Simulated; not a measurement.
# Zn2Ga2, a composed functional: a self-consistent calculation at fixed positions

Program: an electronic-structure code (development build), plane waves with its own PAW datasets. The cell is a known structure type with other elements put in, at an estimated volume. It was generated, and needn't be a real material.

## Input

Lengths are in Å, energies in eV and positions fractional. Keys for the starting density, mixing and convergence are left out.

```yaml
crystal:
  lattice:
    - [4.134464, 0.0, 0.0]
    - [0.0, 4.134464, 0.0]
    - [0.0, 0.0, 3.964752]
  atoms:
    - { symbol: Zn, position: [0.0, 0.5, 0.5] }
    - { symbol: Zn, position: [0.5, 0.0, 0.5] }
    - { symbol: Ga, position: [0.0, 0.0, 0.0] }
    - { symbol: Ga, position: [0.5, 0.5, 0.0] }
kpoints:
  mp_grid: { grid: [3, 3, 3], shift: [0, 0, 0] }
magnetization:
  spin_polarized: false
scf:
  occupations: { method: gaussian, width: 0.161 }
hamiltonian:
  pseudopotentials: { kind: paw }
  xc:
    exchange: pbe
    correlation: pbe
    exx: { coeff: 0.174, omega: 0.29 }
basis:
  ecutwfc: 420
```

## Result

The hybrid ran on the mesh above. Its free energy and density were then corrected to a 4×4×5 mesh, by adding the change that a PBE run showed between the two meshes.

- Free energy: -14204.2740 eV per cell, -3551.0685 eV per atom (its zero depends on the PAW datasets)
- Valence electrons: 50
- k-points at the start of the run: 6
- Spin: not polarised

Electrons near each atom are the smooth valence density's integral over a sphere (radii in Å: Zn 1.40, Ga 1.40). The spheres may overlap, only waves up to 11 Å⁻¹ are summed, and the values aren't ionic charges.

| Atom | Electrons |
|---|---|
| Zn 1 | 11.11 |
| Zn 2 | 11.11 |
| Ga 3 | 11.86 |
| Ga 4 | 11.86 |

Long-wave Fourier components of the smooth valence density, as its integral over the cell times exp(-iG·r), in electrons:

| h k l | d, Å | Re | Im |
|---|---|---|---|
| 0 0 1 | 3.965 | 1.45 | 0.00 |
| 1 1 0 | 2.924 | 1.27 | 0.00 |
| 1 -1 0 | 2.924 | 1.27 | 0.00 |
| 1 1 1 | 2.353 | 30.1 | 0.00 |
| 1 1 -1 | 2.353 | 30.1 | 0.00 |
| 1 -1 1 | 2.353 | 30.1 | 0.00 |
| 1 -1 -1 | 2.353 | 30.1 | 0.00 |
| 0 2 0 | 2.067 | 27.3 | 0.00 |
| 2 0 0 | 2.067 | 27.3 | 0.00 |
| 0 0 2 | 1.982 | 26.4 | 0.00 |
| 0 2 1 | 1.833 | 1.05 | 0.00 |
| 0 2 -1 | 1.833 | 1.05 | 0.00 |
| 2 0 1 | 1.833 | 1.05 | 0.00 |
| 2 0 -1 | 1.833 | 1.05 | 0.00 |

This state isn't known to be the ground state.
